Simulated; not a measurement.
# S, r2SCAN: a self-consistent calculation at fixed positions

Program: an electronic-structure code (development build), plane waves with its own PAW datasets. The system is an isolated atom, molecule or cluster in a periodic box.

## Input

Lengths are in Å, energies in eV and positions fractional. Keys for the starting density, mixing and convergence are left out.

```yaml
crystal:
  lattice:
    - [9.624527, 0.0, 0.0]
    - [0.0, 8.915489, 0.0]
    - [0.0, 0.0, 9.177908]
  atoms:
    - { symbol: S, position: [0.5, 0.5, 0.5], spin: 2.0 }
kpoints:
  mp_grid: { grid: [1, 1, 1], shift: [0.0, 0.0, 0.0] }
magnetization:
  spin_polarized: true
scf:
  occupations: { method: gaussian, width: 0.0223 }
hamiltonian:
  pseudopotentials: { kind: paw }
  xc: r2scan
basis:
  ecutwfc: 500
```

## Result

- Free energy: -902.8616 eV per cell, -902.8616 eV per atom (its zero depends on the PAW datasets)
- Energy extrapolated to zero smearing: -902.8616 eV per cell
- Valence electrons: 6
- k-points at the start of the run: 1 (the crystal's symmetry wasn't imposed)
- Spin: collinear
- Total spin moment of the cell: about 2.0 μB

Electrons near each atom are the smooth valence density's integral over a sphere (radii in Å: S 1.32). The spheres may overlap, only waves up to 11 Å⁻¹ are summed, and the values aren't ionic charges. The spin moments are the program's own, from other spheres that don't overlap.

| Atom | Electrons | Spin moment, μB |
|---|---|---|
| S 1 | 4.71 | 2.00 |

Long-wave Fourier components of the smooth valence density, as its integral over the cell times exp(-iG·r), in electrons:

| h k l | d, Å | Re | Im |
|---|---|---|---|
| 1 0 0 | 9.624 | -5.49 | 0.00 |
| 0 0 1 | 9.178 | -5.44 | 0.00 |
| 0 1 0 | 8.915 | -5.42 | 0.00 |
| 1 0 1 | 6.642 | 5.06 | 0.00 |
| 1 0 -1 | 6.642 | 4.89 | 0.00 |
| 1 1 0 | 6.540 | 4.90 | 0.00 |
| 1 -1 0 | 6.540 | 5.03 | 0.00 |
| 0 1 1 | 6.395 | 4.99 | 0.00 |
| 0 1 -1 | 6.395 | 4.85 | 0.00 |
| 1 1 1 | 5.326 | -4.59 | 0.00 |
| 1 1 -1 | 5.326 | -4.32 | 0.00 |
| 1 -1 1 | 5.326 | -4.58 | 0.00 |
| 1 -1 -1 | 5.326 | -4.55 | 0.00 |
| 2 0 0 | 4.812 | 4.21 | 0.00 |

This state isn't known to be the ground state.
